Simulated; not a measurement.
# Na4Se2, a composed functional: a self-consistent calculation at fixed positions

Program: an electronic-structure code (development build), plane waves with its own PAW datasets. The cell is strained, with displaced atoms. It was generated, and needn't be a real material.

## Input

Lengths are in Å, energies in eV and positions fractional. Keys for the starting density, mixing and convergence are left out.

```yaml
crystal:
  lattice:
    - [-3.30537, 7.005173, 3.70824]
    - [3.186953, 0.129626, 3.330572]
    - [3.430426, 3.622039, -0.113847]
  atoms:
    - { symbol: Na, position: [0.083235, 0.325561, 0.285197] }
    - { symbol: Na, position: [0.628282, 0.955314, 0.212437] }
    - { symbol: Na, position: [0.376138, 0.103501, 0.743183] }
    - { symbol: Na, position: [0.847076, 0.651512, 0.710896] }
    - { symbol: Se, position: [0.959317, 0.971356, 0.046804] }
    - { symbol: Se, position: [0.515211, 0.535731, 0.989372] }
kpoints:
  mp_grid: { grid: [3, 5, 4], shift: [0.5, 0.0, 0.0] }
magnetization:
  spin_polarized: false
scf:
  occupations: { method: fermi_dirac, width: 0.0318 }
  lower_state_search: "off"
hamiltonian:
  pseudopotentials: { kind: paw }
  xc:
    exchange: { pbe: { weight: 1.0, kappa: 0.605, mu: 0.1355 } }
    correlation: lda
basis:
  ecutwfc: 420
```

## Result

- Free energy: -16874.9567 eV per cell, -2812.4928 eV per atom (its zero depends on the PAW datasets)
- Energy extrapolated to zero smearing: -16874.9567 eV per cell
- Valence electrons: 68
- k-points at the start of the run: 31
- Spin: not polarised

Electrons near each atom are the smooth valence density's integral over a sphere (radii in Å: Na 1.40, Se 1.40). The spheres may overlap, only waves up to 11 Å⁻¹ are summed, and the values aren't ionic charges.

| Atom | Electrons |
|---|---|
| Na 1 | 8.25 |
| Na 2 | 8.40 |
| Na 3 | 8.26 |
| Na 4 | 8.36 |
| Se 5 | 15.08 |
| Se 6 | 15.09 |

Long-wave Fourier components of the smooth valence density, as its integral over the cell times exp(-iG·r), in electrons:

| h k l | d, Å | Re | Im |
|---|---|---|---|
| 1 0 0 | 8.102 | -0.16 | 8.23 |
| 1 0 1 | 4.298 | -2.54 | -1.78 |
| 0 0 1 | 4.142 | 23.7 | -2.79 |
| 2 0 0 | 4.051 | 25.1 | 4.43 |
| 0 1 0 | 4.028 | 5.37 | 2.27 |
| 0 1 1 | 4.016 | -2.49 | -0.69 |
| 1 1 1 | 3.953 | 27.8 | -1.84 |
| 1 -1 0 | 3.760 | 23.3 | 2.21 |
| 2 0 1 | 3.525 | -2.70 | -6.54 |
| 1 1 0 | 3.471 | -3.68 | 0.04 |
| 1 -1 -1 | 3.325 | -4.67 | 2.67 |
| 1 0 -1 | 3.281 | -5.57 | 11.0 |
| 2 1 1 | 3.220 | -4.26 | 13.5 |
| 2 -1 0 | 3.011 | 3.40 | 6.10 |

This state isn't known to be the ground state.
